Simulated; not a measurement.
# ReTi, PBE0: a self-consistent calculation at fixed positions

Program: an electronic-structure code (development build), plane waves with its own PAW datasets. The cell matches entry 1523516 of the Crystallography Open Database, at 1.031 times its volume per atom.

## Input

Lengths are in Å, energies in eV and positions fractional. Keys for the starting density, mixing and convergence are left out.

```yaml
crystal:
  lattice:
    - [3.14977, 0.0, 0.0]
    - [0.0, 3.14977, 0.0]
    - [0.0, 0.0, 3.14977]
  atoms:
    - { symbol: Re, position: [0.0, 0.0, 0.0], spin: -5.0 }
    - { symbol: Ti, position: [0.5, 0.5, 0.5], spin: -2.98 }
kpoints:
  mp_grid: { grid: [6, 6, 6], shift: [0, 0, 0] }
magnetization:
  spin_polarized: true
scf:
  occupations: { method: fermi_dirac }
hamiltonian:
  pseudopotentials: { kind: paw }
  xc: pbe0
basis:
  ecutwfc: 420
```

## Result

- Free energy: -13366.5850 eV per cell, -6683.2925 eV per atom (its zero depends on the PAW datasets)
- Energy extrapolated to zero smearing: -13366.5769 eV per cell
- Valence electrons: 27
- k-points at the start of the run: 20
- Spin: collinear
- Total spin moment of the cell: about 0.1 μB

Electrons near each atom are the smooth valence density's integral over a sphere (radii in Å: Re 1.40, Ti 1.40). The spheres may overlap, only waves up to 11 Å⁻¹ are summed, and the values aren't ionic charges. The spin moments are the program's own, from other spheres that don't overlap.

| Atom | Electrons | Spin moment, μB |
|---|---|---|
| Re 1 | 13.68 | -0.02 |
| Ti 2 | 11.17 | 0.05 |

Long-wave Fourier components of the smooth valence density, as its integral over the cell times exp(-iG·r), in electrons:

| h k l | d, Å | Re | Im |
|---|---|---|---|
| 0 0 1 | 3.150 | 1.11 | 0.00 |
| 0 1 0 | 3.150 | 1.11 | 0.00 |
| 1 0 0 | 3.150 | 1.11 | 0.00 |
| 0 1 1 | 2.227 | 10.8 | 0.00 |
| 0 1 -1 | 2.227 | 10.8 | 0.00 |
| 1 0 1 | 2.227 | 10.8 | 0.00 |
| 1 0 -1 | 2.227 | 10.8 | 0.00 |
| 1 1 0 | 2.227 | 10.8 | 0.00 |
| 1 -1 0 | 2.227 | 10.8 | 0.00 |
| 1 1 1 | 1.819 | -0.49 | 0.00 |
| 1 1 -1 | 1.819 | -0.49 | 0.00 |
| 1 -1 1 | 1.819 | -0.49 | 0.00 |
| 1 -1 -1 | 1.819 | -0.49 | 0.00 |
| 0 0 2 | 1.575 | 5.82 | 0.00 |

This state isn't known to be the ground state.
